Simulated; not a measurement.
# Na3HY, r2SCAN50: a self-consistent calculation at fixed positions

Program: an electronic-structure code (development build), plane waves with its own PAW datasets. The cell is a known structure type with other elements put in, at an estimated volume. It was generated, and needn't be a real material.

## Input

Lengths are in Å, energies in eV and positions fractional. Keys for the starting density, mixing and convergence are left out.

```yaml
crystal:
  lattice:
    - [4.492429, 0.0, 0.0]
    - [0.0, 4.492429, 0.0]
    - [0.0, 0.0, 4.492429]
  atoms:
    - { symbol: Na, position: [0.5, 0.0, 0.5] }
    - { symbol: Na, position: [0.0, 0.5, 0.5] }
    - { symbol: Na, position: [0.5, 0.5, 0.0] }
    - { symbol: H, position: [0.5, 0.5, 0.5] }
    - { symbol: "Y", position: [0.0, 0.0, 0.0] }
kpoints:
  mp_grid: { grid: [2, 2, 2], shift: [0, 0, 0] }
magnetization:
  spin_polarized: false
scf:
  occupations: { method: fermi_dirac }
hamiltonian:
  pseudopotentials: { kind: paw }
  xc: r2scan50
basis:
  ecutwfc: 500
```

## Result

The hybrid ran on the mesh above. Its free energy and density were then corrected to a 4×4×4 mesh, by adding the change that an r2SCAN run showed between the two meshes.

- Free energy: -8335.2667 eV per cell, -1667.0533 eV per atom (its zero depends on the PAW datasets)
- Valence electrons: 39
- k-points at the start of the run: 4
- Spin: not polarised

Electrons near each atom are the smooth valence density's integral over a sphere (radii in Å: Na 1.40, H 0.66, Y 1.40). The spheres may overlap, only waves up to 11 Å⁻¹ are summed, and the values aren't ionic charges.

| Atom | Electrons |
|---|---|
| Na 1 | 8.52 |
| Na 2 | 8.52 |
| Na 3 | 8.52 |
| H 4 | 0.61 |
| Y 5 | 8.80 |

Long-wave Fourier components of the smooth valence density, as its integral over the cell times exp(-iG·r), in electrons:

| h k l | d, Å | Re | Im |
|---|---|---|---|
| 0 0 1 | 4.492 | -1.11 | 0.00 |
| 0 1 0 | 4.492 | -1.11 | 0.00 |
| 1 0 0 | 4.492 | -1.11 | 0.00 |
| 0 1 1 | 3.177 | -0.61 | 0.00 |
| 0 1 -1 | 3.177 | -0.61 | 0.00 |
| 1 0 1 | 3.177 | -0.61 | 0.00 |
| 1 0 -1 | 3.177 | -0.61 | 0.00 |
| 1 1 0 | 3.177 | -0.61 | 0.00 |
| 1 -1 0 | 3.177 | -0.61 | 0.00 |
| 1 1 1 | 2.594 | 22.2 | 0.00 |
| 1 1 -1 | 2.594 | 22.2 | 0.00 |
| 1 -1 1 | 2.594 | 22.2 | 0.00 |
| 1 -1 -1 | 2.594 | 22.2 | 0.00 |
| 0 0 2 | 2.246 | 21.7 | 0.00 |

This state isn't known to be the ground state.
